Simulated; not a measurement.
# O4Bi2Ir2Na4, r2SCAN: a self-consistent calculation at fixed positions

Program: an electronic-structure code (development build), plane waves with its own PAW datasets. The cell is a known structure type with other elements put in, at an estimated volume. It was generated, and needn't be a real material.

## Input

Lengths are in Å, energies in eV and positions fractional. Keys for the starting density, mixing and convergence are left out.

```yaml
crystal:
  lattice:
    - [9.45051, 0.0, 0.0]
    - [0.0, 5.321647, 0.0]
    - [0.0, 0.0, 3.89002]
  atoms:
    - { symbol: O, position: [0.6563, 0.2745, 0.5] }
    - { symbol: O, position: [0.3437, 0.7255, 0.5] }
    - { symbol: O, position: [0.1563, 0.2255, 0.0] }
    - { symbol: O, position: [0.8437, 0.7745, 0.0] }
    - { symbol: Bi, position: [0.5, 0.5, 0.5] }
    - { symbol: Bi, position: [0.0, 0.0, 0.0] }
    - { symbol: Ir, position: [0.5, 0.0, 0.0] }
    - { symbol: Ir, position: [0.0, 0.5, 0.5] }
    - { symbol: Na, position: [0.73, 0.4211, 0.0] }
    - { symbol: Na, position: [0.27, 0.5789, 0.0] }
    - { symbol: Na, position: [0.23, 0.0789, 0.5] }
    - { symbol: Na, position: [0.77, 0.9211, 0.5] }
kpoints:
  mp_grid: { grid: [2, 4, 5], shift: [0.5, 0.5, 0.5] }
magnetization:
  spin_polarized: false
scf:
  occupations: { method: gaussian, width: 0.0894 }
  lower_state_search: "off"
hamiltonian:
  pseudopotentials: { kind: paw }
  xc: r2scan
basis:
  ecutwfc: 500
```

## Result

- Free energy: -56933.8623 eV per cell, -4744.4885 eV per atom (its zero depends on the PAW datasets)
- Energy extrapolated to zero smearing: -56933.8239 eV per cell
- Valence electrons: 124
- k-points at the start of the run: 6
- Spin: not polarised

Electrons near each atom are the smooth valence density's integral over a sphere (radii in Å: O 0.95, Bi 1.40, Ir 1.40, Na 1.40). The spheres may overlap, only waves up to 11 Å⁻¹ are summed, and the values aren't ionic charges.

| Atom | Electrons |
|---|---|
| O 1 | 5.73 |
| O 2 | 5.73 |
| O 3 | 5.73 |
| O 4 | 5.73 |
| Bi 5 | 13.32 |
| Bi 6 | 13.32 |
| Ir 7 | 15.51 |
| Ir 8 | 15.51 |
| Na 9 | 8.63 |
| Na 10 | 8.63 |
| Na 11 | 8.63 |
| Na 12 | 8.63 |

Long-wave Fourier components of the smooth valence density, as its integral over the cell times exp(-iG·r), in electrons:

| h k l | d, Å | Re | Im |
|---|---|---|---|
| 2 0 0 | 4.725 | 11.1 | 0.00 |
| 1 1 0 | 4.637 | 0.26 | 0.00 |
| 1 -1 0 | 4.637 | 0.26 | 0.00 |
| 1 0 1 | 3.597 | 2.54 | 0.00 |
| 1 0 -1 | 3.597 | 2.54 | 0.00 |
| 2 1 0 | 3.533 | -21.2 | 0.00 |
| 2 -1 0 | 3.533 | 21.2 | 0.00 |
| 0 1 1 | 3.140 | 16.2 | 0.00 |
| 0 1 -1 | 3.140 | 16.2 | 0.00 |
| 1 1 1 | 2.980 | -2.42 | 0.00 |
| 1 1 -1 | 2.980 | -2.42 | 0.00 |
| 1 -1 1 | 2.980 | 2.42 | 0.00 |
| 1 -1 -1 | 2.980 | 2.42 | 0.00 |
| 3 1 0 | 2.711 | -14.5 | 0.00 |

This state isn't known to be the ground state.
